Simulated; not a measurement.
# Si4PrHoPt4, PBE: a self-consistent calculation at fixed positions

Program: an electronic-structure code (development build), plane waves with its own PAW datasets. The cell is a crystal's, with a point defect. It was generated, and needn't be a real material.

## Input

Lengths are in Å, energies in eV and positions fractional. Keys for the starting density, mixing and convergence are left out.

```yaml
crystal:
  lattice:
    - [-2.204735, 6.167694, 4.826992]
    - [4.191908, -0.09119, 0.024295]
    - [2.022356, 1.990082, -4.820455]
  atoms:
    - { symbol: Si, position: [0.19178, 0.408927, 0.405466] }
    - { symbol: Si, position: [0.651937, 0.377515, 0.899403] }
    - { symbol: Si, position: [0.292985, 0.607702, 0.058206] }
    - { symbol: Si, position: [0.787595, 0.663813, 0.531599] }
    - { symbol: Pr, position: [0.99997, 0.040542, 0.036229] }
    - { symbol: Ho, position: [0.535199, 0.940073, 0.561988] }
    - { symbol: Pt, position: [0.387268, 0.337673, 0.848865] }
    - { symbol: Pt, position: [0.879384, 0.185428, 0.39419] }
    - { symbol: Pt, position: [0.137815, 0.67385, 0.650989] }
    - { symbol: Pt, position: [0.599148, 0.798827, 0.126442] }
kpoints:
  mp_grid: { grid: [3, 5, 4], shift: [0.0, 0.5, 0.5] }
magnetization:
  spin_polarized: false
scf:
  occupations: { method: fermi_dirac }
  lower_state_search: "off"
hamiltonian:
  pseudopotentials: { kind: paw }
  xc: pbe
basis:
  ecutwfc: 420
```

## Result

- Free energy: -70890.5854 eV per cell, -7089.0585 eV per atom (its zero depends on the PAW datasets)
- Energy extrapolated to zero smearing: -70890.0458 eV per cell
- Valence electrons: 122
- k-points at the start of the run: 30
- Spin: not polarised

Electrons near each atom are the smooth valence density's integral over a sphere (radii in Å: Si 1.40, Pr 1.40, Ho 1.40, Pt 1.40). The spheres may overlap, only waves up to 11 Å⁻¹ are summed, and the values aren't ionic charges.

| Atom | Electrons |
|---|---|
| Si 1 | 4.17 |
| Si 2 | 4.53 |
| Si 3 | 4.50 |
| Si 4 | 4.50 |
| Pr 5 | 10.54 |
| Ho 6 | 19.23 |
| Pt 7 | 17.70 |
| Pt 8 | 17.46 |
| Pt 9 | 17.47 |
| Pt 10 | 17.51 |

Long-wave Fourier components of the smooth valence density, as its integral over the cell times exp(-iG·r), in electrons:

| h k l | d, Å | Re | Im |
|---|---|---|---|
| 1 0 0 | 7.517 | -11.8 | 1.54 |
| 0 0 1 | 5.051 | -8.64 | 8.63 |
| 1 0 -1 | 4.834 | -31.1 | 3.33 |
| 0 1 0 | 3.860 | 12.8 | 5.28 |
| 1 -1 -1 | 3.827 | 15.4 | -1.24 |
| 2 0 0 | 3.758 | 21.1 | -7.27 |
| 1 0 1 | 3.753 | 15.2 | -12.5 |
| 1 -1 0 | 3.730 | -5.73 | 28.6 |
| 0 1 1 | 3.589 | -9.60 | -14.4 |
| 2 0 -1 | 3.497 | -2.83 | 1.02 |
| 2 -1 -1 | 3.256 | -2.60 | -3.35 |
| 1 1 0 | 3.198 | -4.13 | 7.73 |
| 2 -1 0 | 2.988 | -18.5 | -6.25 |
| 1 1 1 | 2.859 | -18.8 | -3.50 |

This state isn't known to be the ground state.
